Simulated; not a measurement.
# O8P2Br2Sn4, PBE: a self-consistent calculation at fixed positions

Program: an electronic-structure code (development build), plane waves with its own PAW datasets. The cell is a known structure type with other elements put in, then strained and with its atoms displaced. It was generated, and needn't be a real material.

## Input

Lengths are in Å, energies in eV and positions fractional. Keys for the starting density, mixing and convergence are left out.

```yaml
crystal:
  lattice:
    - [-14.092129, -0.153953, 0.165512]
    - [-0.058027, -0.023398, 4.865643]
    - [0.020366, 4.43873, 2.411416]
  atoms:
    - { symbol: O, position: [0.826232, 0.325989, 0.590162] }
    - { symbol: O, position: [0.156707, 0.898751, 0.417012] }
    - { symbol: O, position: [0.659301, 0.280054, 0.607517] }
    - { symbol: O, position: [0.345613, 0.888697, 0.38658] }
    - { symbol: O, position: [0.753037, 0.934193, 0.077778] }
    - { symbol: O, position: [0.240963, 0.037769, 0.890099] }
    - { symbol: P, position: [0.759849, 0.029471, 0.738054] }
    - { symbol: P, position: [0.246077, 0.781971, 0.258671] }
    - { symbol: Br, position: [0.000568, 0.510479, 0.992953] }
    - { symbol: Br, position: [0.496698, 0.516269, 0.999334] }
    - { symbol: O, position: [0.752045, 0.752151, 0.660023] }
    - { symbol: O, position: [0.253481, 0.424477, 0.380523] }
    - { symbol: Sn, position: [0.889003, 0.816202, 0.396151] }
    - { symbol: Sn, position: [0.119016, 0.171929, 0.638213] }
    - { symbol: Sn, position: [0.620352, 0.822488, 0.380928] }
    - { symbol: Sn, position: [0.38355, 0.200624, 0.62287] }
kpoints:
  mp_grid: { grid: [2, 4, 4], shift: [0.0, 0.5, 0.5] }
magnetization:
  spin_polarized: false
scf:
  occupations: { method: fermi_dirac }
  lower_state_search: "off"
hamiltonian:
  pseudopotentials: { kind: paw }
  xc: pbe
basis:
  ecutwfc: 420
```

## Result

- Free energy: -35715.8837 eV per cell, -2232.2427 eV per atom (its zero depends on the PAW datasets)
- Energy extrapolated to zero smearing: -35715.8837 eV per cell
- Valence electrons: 128
- k-points at the start of the run: 16
- Spin: not polarised

Electrons near each atom are the smooth valence density's integral over a sphere (radii in Å: O 0.95, P 1.39, Br 1.40, Sn 1.40). The spheres may overlap, only waves up to 11 Å⁻¹ are summed, and the values aren't ionic charges.

| Atom | Electrons |
|---|---|
| O 1 | 5.77 |
| O 2 | 5.70 |
| O 3 | 5.65 |
| O 4 | 5.65 |
| O 5 | 5.86 |
| O 6 | 5.81 |
| P 7 | 8.31 |
| P 8 | 7.50 |
| Br 9 | 6.05 |
| Br 10 | 6.03 |
| O 11 | 5.83 |
| O 12 | 5.89 |
| Sn 13 | 11.97 |
| Sn 14 | 12.20 |
| Sn 15 | 11.95 |
| Sn 16 | 11.99 |

Long-wave Fourier components of the smooth valence density, as its integral over the cell times exp(-iG·r), in electrons:

| h k l | d, Å | Re | Im |
|---|---|---|---|
| 1 0 0 | 14.087 | 0.60 | 0.04 |
| 2 0 0 | 7.043 | -23.4 | -0.25 |
| 3 0 0 | 4.696 | -0.64 | -2.30 |
| 0 0 1 | 4.449 | -36.2 | 3.84 |
| 0 1 0 | 4.285 | 20.7 | 2.78 |
| 1 0 -1 | 4.270 | -0.90 | -1.08 |
| 0 1 1 | 4.252 | 20.3 | 1.45 |
| 1 0 1 | 4.216 | 0.96 | 1.51 |
| 1 1 0 | 4.136 | -17.1 | -1.43 |
| 1 1 1 | 4.082 | 17.1 | -0.72 |
| 1 -1 0 | 4.064 | 19.3 | -4.39 |
| 1 -1 -1 | 4.059 | -19.7 | 1.10 |
| 2 0 -1 | 3.799 | 9.22 | 1.38 |
| 2 0 1 | 3.725 | 11.9 | -3.06 |

This state isn't known to be the ground state.
